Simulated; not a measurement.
# Cl6Pr2, a composed functional: a self-consistent calculation at fixed positions

Program: an electronic-structure code (development build), plane waves with its own PAW datasets. The cell is a known structure type with other elements put in, then strained and with its atoms displaced. It was generated, and needn't be a real material.

## Input

Lengths are in Å, energies in eV and positions fractional. Keys for the starting density, mixing and convergence are left out.

```yaml
crystal:
  lattice:
    - [3.609795, 6.387811, 0.003703]
    - [-3.658061, 6.415677, -0.04088]
    - [0.024846, -0.011962, 4.157882]
  atoms:
    - { symbol: Cl, position: [0.297826, 0.087295, 0.247587] }
    - { symbol: Cl, position: [0.910066, 0.381544, 0.753419] }
    - { symbol: Cl, position: [0.623953, 0.29721, 0.250923] }
    - { symbol: Cl, position: [0.701988, 0.914549, 0.745044] }
    - { symbol: Cl, position: [0.083484, 0.623248, 0.241676] }
    - { symbol: Cl, position: [0.380533, 0.6995, 0.750364] }
    - { symbol: Pr, position: [0.662683, 0.665233, 0.238587] }
    - { symbol: Pr, position: [0.333159, 0.337095, 0.748116] }
kpoints:
  mp_grid: { grid: [3, 3, 4], shift: [0.5, 0.0, 0.5] }
magnetization:
  spin_polarized: false
scf:
  occupations: { method: fermi_dirac }
  lower_state_search: "off"
hamiltonian:
  pseudopotentials: { kind: paw }
  xc: { exchange: rpw86, correlation: lda }
basis:
  ecutwfc: 420
```

## Result

- Free energy: -20817.5911 eV per cell, -2602.1989 eV per atom (its zero depends on the PAW datasets)
- Energy extrapolated to zero smearing: -20817.1489 eV per cell
- Valence electrons: 68
- k-points at the start of the run: 18
- Spin: not polarised

Electrons near each atom are the smooth valence density's integral over a sphere (radii in Å: Cl 1.28, Pr 1.40). The spheres may overlap, only waves up to 11 Å⁻¹ are summed, and the values aren't ionic charges.

| Atom | Electrons |
|---|---|
| Cl 1 | 6.31 |
| Cl 2 | 6.32 |
| Cl 3 | 6.31 |
| Cl 4 | 6.31 |
| Cl 5 | 6.31 |
| Cl 6 | 6.32 |
| Pr 7 | 10.31 |
| Pr 8 | 10.30 |

Long-wave Fourier components of the smooth valence density, as its integral over the cell times exp(-iG·r), in electrons:

| h k l | d, Å | Re | Im |
|---|---|---|---|
| 1 1 0 | 6.402 | -11.3 | -0.06 |
| 0 1 0 | 6.341 | -12.5 | 0.11 |
| 1 0 0 | 6.300 | -12.3 | 0.20 |
| 0 0 1 | 4.158 | 0.75 | 0.02 |
| 1 2 0 | 3.692 | 2.91 | 0.13 |
| 2 1 0 | 3.668 | 4.35 | 0.50 |
| 1 -1 0 | 3.634 | 3.65 | 0.09 |
| 0 1 -1 | 3.498 | -5.28 | 0.75 |
| 1 1 -1 | 3.496 | 4.87 | -0.50 |
| 1 0 1 | 3.482 | 4.90 | 0.18 |
| 1 1 1 | 3.478 | -5.31 | -0.54 |
| 1 0 -1 | 3.458 | -4.66 | 0.23 |
| 0 1 1 | 3.456 | 4.22 | 0.27 |
| 2 2 0 | 3.201 | -8.10 | -0.19 |

This state isn't known to be the ground state.
